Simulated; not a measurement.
# Li4In4S8, r2SCAN: a self-consistent calculation at fixed positions

Program: an electronic-structure code (development build), plane waves with its own PAW datasets. The cell is a crystal's, with a point defect. It was generated, and needn't be a real material. It carries a charge of -1 e.

## Input

Lengths are in Å, energies in eV and positions fractional. Keys for the starting density, mixing and convergence are left out.

```yaml
crystal:
  lattice:
    - [6.714841, -0.389393, -0.088555]
    - [-0.414234, 7.162488, -0.010554]
    - [-0.110113, -0.012337, 8.098746]
  atoms:
    - { symbol: Li, position: [0.583669, 0.091322, 0.400874] }
    - { symbol: Li, position: [0.580445, 0.57131, 0.101673] }
    - { symbol: Li, position: [0.071922, 0.909194, 0.619589] }
    - { symbol: Li, position: [0.071097, 0.424323, 0.878272] }
    - { symbol: In, position: [0.064522, 0.42457, 0.378425] }
    - { symbol: In, position: [0.077626, 0.918384, 0.125141] }
    - { symbol: S, position: [0.559412, 0.575822, 0.626182] }
    - { symbol: In, position: [0.564732, 0.085699, 0.873419] }
    - { symbol: S, position: [0.191442, 0.581895, 0.129927] }
    - { symbol: S, position: [0.195911, 0.092148, 0.3614] }
    - { symbol: S, position: [0.695616, 0.416667, 0.869968] }
    - { symbol: In, position: [0.677923, 0.918077, 0.614811] }
    - { symbol: S, position: [0.696596, 0.421889, 0.373405] }
    - { symbol: S, position: [0.680422, 0.920067, 0.143139] }
    - { symbol: S, position: [0.178685, 0.587058, 0.617897] }
    - { symbol: S, position: [0.175809, 0.083531, 0.869736] }
kpoints:
  mp_grid: { grid: [3, 3, 3], shift: [0.5, 0.5, 0.0] }
magnetization:
  spin_polarized: false
scf:
  occupations: { method: fermi_dirac, width: 0.0121 }
  lower_state_search: "off"
hamiltonian:
  pseudopotentials: { kind: paw }
  xc: r2scan
total_charge: -1
basis:
  ecutwfc: 500
```

## Result

- Free energy: -30519.1451 eV per cell, -1907.4466 eV per atom (its zero depends on the PAW datasets)
- Energy extrapolated to zero smearing: -30519.1418 eV per cell
- Valence electrons: 113
- k-points at the start of the run: 14
- Spin: not polarised

Electrons near each atom are the smooth valence density's integral over a sphere (radii in Å: Li 1.40, In 1.40, S 1.32). The spheres may overlap, only waves up to 11 Å⁻¹ are summed, and the values aren't ionic charges.

| Atom | Electrons |
|---|---|
| Li 1 | 2.94 |
| Li 2 | 2.70 |
| Li 3 | 2.74 |
| Li 4 | 2.73 |
| In 5 | 11.57 |
| In 6 | 11.47 |
| S 7 | 5.11 |
| In 8 | 11.55 |
| S 9 | 5.37 |
| S 10 | 5.39 |
| S 11 | 5.33 |
| In 12 | 11.65 |
| S 13 | 5.29 |
| S 14 | 5.28 |
| S 15 | 5.37 |
| S 16 | 5.36 |

Long-wave Fourier components of the smooth valence density, as the integral over the cell of the density times exp(-iG·r), in electrons:

| h k l | d, Å | Re | Im |
|---|---|---|---|
| 0 0 1 | 8.097 | -1.43 | -0.58 |
| 0 1 0 | 7.126 | 10.2 | -0.28 |
| 1 0 0 | 6.679 | 2.91 | 2.76 |
| 0 1 -1 | 5.364 | 11.5 | -7.47 |
| 0 1 1 | 5.335 | 12.8 | 5.94 |
| 1 0 -1 | 5.222 | 9.32 | 15.4 |
| 1 -1 0 | 5.181 | -7.70 | 4.18 |
| 1 0 1 | 5.085 | -13.0 | -21.7 |
| 1 1 0 | 4.615 | -8.27 | 7.46 |
| 1 -1 -1 | 4.398 | 3.71 | -10.5 |
| 1 -1 1 | 4.330 | -2.39 | -17.6 |
| 0 0 2 | 4.048 | 0.81 | 0.23 |
| 1 1 -1 | 4.048 | 16.0 | 6.35 |
| 1 1 1 | 3.971 | 5.26 | -3.00 |

This state isn't known to be the ground state.
